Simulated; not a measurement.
# TmGe, r2SCAN: a self-consistent calculation at fixed positions

Program: an electronic-structure code (development build), plane waves with its own PAW datasets. The cell is a crystal's, with a point defect. It was generated, and needn't be a real material.

## Input

Lengths are in Å, energies in eV and positions fractional. Keys for the starting density, mixing and convergence are left out.

```yaml
crystal:
  lattice:
    - [3.351654, 0.028001, -0.078121]
    - [0.028001, 3.266238, -0.039647]
    - [-0.078121, -0.039647, 3.393127]
  atoms:
    - { symbol: Tm, position: [0.51197, 0.483897, 0.531576] }
    - { symbol: Ge, position: [0.95224, 0.943814, 0.009051] }
kpoints:
  mp_grid: { grid: [5, 6, 5], shift: [0.5, 0.5, 0.0] }
magnetization:
  spin_polarized: false
scf:
  occupations: { method: fermi_dirac, width: 0.0169 }
  lower_state_search: standard
hamiltonian:
  pseudopotentials: { kind: paw }
  xc: r2scan
basis:
  ecutwfc: 500
```

## Result

- Free energy: -17225.6092 eV per cell, -8612.8046 eV per atom (its zero depends on the PAW datasets)
- Energy extrapolated to zero smearing: -17225.6007 eV per cell
- Valence electrons: 37
- k-points at the start of the run: 75
- Spin: not polarised

Electrons near each atom are the smooth valence density's integral over a sphere (radii in Å: Tm 1.40, Ge 1.40). The spheres may overlap, only waves up to 11 Å⁻¹ are summed, and the values aren't ionic charges.

| Atom | Electrons |
|---|---|
| Tm 1 | 21.13 |
| Ge 2 | 13.18 |

Long-wave Fourier components of the smooth valence density, as the integral over the cell of the density times exp(-iG·r), in electrons:

| h k l | d, Å | Re | Im |
|---|---|---|---|
| 0 0 1 | 3.390 | -6.15 | 2.76 |
| 1 0 0 | 3.349 | -6.83 | 4.37 |
| 0 1 0 | 3.265 | -6.88 | 1.90 |
| 1 0 -1 | 2.439 | 21.6 | 4.66 |
| 0 1 -1 | 2.379 | 20.6 | 7.30 |
| 1 1 0 | 2.357 | 20.0 | 5.39 |
| 1 0 1 | 2.329 | 20.7 | -1.61 |
| 0 1 1 | 2.325 | 21.0 | 1.11 |
| 1 -1 0 | 2.319 | 21.2 | -2.75 |
| 1 1 -1 | 1.981 | -5.86 | 2.10 |
| 1 -1 -1 | 1.928 | -4.27 | -0.22 |
| 1 -1 1 | 1.901 | -3.48 | 3.31 |
| 1 1 1 | 1.892 | -5.23 | 5.77 |
| 0 0 2 | 1.695 | 15.1 | -4.45 |

This state isn't known to be the ground state. Spin polarisation was switched off, and a magnetic state may lie much lower.
